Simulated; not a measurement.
# Sr2CuO6Ti, r2SCAN: a self-consistent calculation at fixed positions

Program: an electronic-structure code (development build), plane waves with its own PAW datasets. The cell is a known structure type with other elements put in, at an estimated volume. It was generated, and needn't be a real material.

## Input

Lengths are in Å, energies in eV and positions fractional. Keys for the starting density, mixing and convergence are left out.

```yaml
crystal:
  lattice:
    - [0.0, 5.401921, 0.0]
    - [5.401921, 0.0, 0.0]
    - [2.700961, 2.700961, -4.186763]
  atoms:
    - { symbol: Sr, position: [0.75, 0.25, 0.5] }
    - { symbol: Sr, position: [0.25, 0.75, 0.5] }
    - { symbol: Cu, position: [0.0, 0.0, 0.0] }
    - { symbol: O, position: [0.276, 0.276, 0.448] }
    - { symbol: O, position: [0.724, 0.724, 0.552] }
    - { symbol: Ti, position: [0.5, 0.5, 0.0] }
    - { symbol: O, position: [0.213, 0.289, 0.0] }
    - { symbol: O, position: [0.289, 0.787, 0.0] }
    - { symbol: O, position: [0.787, 0.711, 0.0] }
    - { symbol: O, position: [0.711, 0.213, 0.0] }
kpoints:
  mp_grid: { grid: [4, 4, 4], shift: [0.0, 0.0, 0.0] }
magnetization:
  spin_polarized: false
scf:
  occupations: { method: fermi_dirac, width: 0.0237 }
  lower_state_search: "off"
hamiltonian:
  pseudopotentials: { kind: paw }
  xc: r2scan
basis:
  ecutwfc: 500
```

## Result

- Free energy: -19665.6081 eV per cell, -1966.5608 eV per atom (its zero depends on the PAW datasets)
- Energy extrapolated to zero smearing: -19665.6000 eV per cell
- Valence electrons: 87
- k-points at the start of the run: 14
- Spin: not polarised

Electrons near each atom are the smooth valence density's integral over a sphere (radii in Å: Sr 1.40, Cu 1.40, O 0.95, Ti 1.40). The spheres may overlap, only waves up to 11 Å⁻¹ are summed, and the values aren't ionic charges.

| Atom | Electrons |
|---|---|
| Sr 1 | 8.01 |
| Sr 2 | 8.01 |
| Cu 3 | 19.04 |
| O 4 | 5.67 |
| O 5 | 5.67 |
| Ti 6 | 12.39 |
| O 7 | 5.68 |
| O 8 | 5.68 |
| O 9 | 5.68 |
| O 10 | 5.68 |

Long-wave Fourier components of the smooth valence density, as its integral over the cell times exp(-iG·r), in electrons:

| h k l | d, Å | Re | Im |
|---|---|---|---|
| 0 1 0 | 4.539 | 5.41 | 0.00 |
| 0 1 1 | 4.539 | 5.41 | 0.00 |
| 1 0 0 | 4.539 | 5.41 | 0.00 |
| 1 0 1 | 4.539 | 5.41 | 0.00 |
| 0 0 1 | 4.187 | 23.2 | 0.00 |
| 1 1 1 | 3.820 | 21.2 | 0.00 |
| 1 -1 0 | 3.820 | 21.2 | 0.00 |
| 1 1 0 | 2.822 | 20.1 | 0.00 |
| 1 -1 1 | 2.822 | 20.1 | 0.00 |
| 1 1 2 | 2.822 | 20.1 | 0.00 |
| 1 -1 -1 | 2.822 | 20.1 | 0.00 |
| 0 2 1 | 2.701 | 21.9 | 0.00 |
| 2 0 1 | 2.701 | 21.9 | 0.00 |
| 0 1 -1 | 2.480 | 10.6 | 0.00 |

This state isn't known to be the ground state.
